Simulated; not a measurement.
# CaF2, PBE: a self-consistent calculation at fixed positions

Program: an electronic-structure code (development build), plane waves with its own PAW datasets. The cell is strained, with displaced atoms. It was generated, and needn't be a real material.

## Input

Lengths are in Å, energies in eV and positions fractional. Keys for the starting density, mixing and convergence are left out.

```yaml
crystal:
  lattice:
    - [3.4e-05, 2.749075, 2.749089]
    - [2.749034, 0.000102, 2.749022]
    - [2.749159, 2.749133, -2.3e-05]
  atoms:
    - { symbol: Ca, position: [0.933399, 0.068195, 0.994809] }
    - { symbol: F, position: [0.270768, 0.269093, 0.184615] }
    - { symbol: F, position: [0.735832, 0.691384, 0.760147] }
kpoints:
  mp_grid: { grid: [6, 6, 6], shift: [0.0, 0.0, 0.0] }
magnetization:
  spin_polarized: false
scf:
  occupations: { method: fermi_dirac }
  lower_state_search: "off"
hamiltonian:
  pseudopotentials: { kind: paw }
  xc: pbe
basis:
  ecutwfc: 420
```

## Result

- Free energy: -3439.1980 eV per cell, -1146.3993 eV per atom (its zero depends on the PAW datasets)
- Energy extrapolated to zero smearing: -3439.1980 eV per cell
- Valence electrons: 24
- k-points at the start of the run: 112
- Spin: not polarised

Electrons near each atom are the smooth valence density's integral over a sphere (radii in Å: Ca 1.40, F 0.96). The spheres may overlap, only waves up to 11 Å⁻¹ are summed, and the values aren't ionic charges.

| Atom | Electrons |
|---|---|
| Ca 1 | 8.75 |
| F 2 | 6.75 |
| F 3 | 6.76 |

Long-wave Fourier components of the smooth valence density, as its integral over the cell times exp(-iG·r), in electrons:

| h k l | d, Å | Re | Im |
|---|---|---|---|
| 0 0 1 | 3.174 | 8.60 | 0.66 |
| 1 1 1 | 3.174 | 7.22 | 0.51 |
| 1 0 0 | 3.174 | 4.17 | 2.41 |
| 0 1 0 | 3.174 | 2.65 | -2.78 |
| 0 1 1 | 2.749 | -5.25 | -5.16 |
| 1 1 0 | 2.749 | -4.63 | -1.08 |
| 1 0 1 | 2.749 | -5.64 | 0.70 |
| 1 1 2 | 1.944 | 10.4 | 3.54 |
| 1 0 -1 | 1.944 | 10.4 | -0.11 |
| 2 1 1 | 1.944 | 10.4 | 3.38 |
| 0 1 -1 | 1.944 | 9.97 | -1.85 |
| 1 2 1 | 1.944 | 9.86 | 1.50 |
| 1 -1 0 | 1.944 | 9.89 | 1.43 |
| 0 1 2 | 1.658 | 1.13 | -1.55 |

This state isn't known to be the ground state.
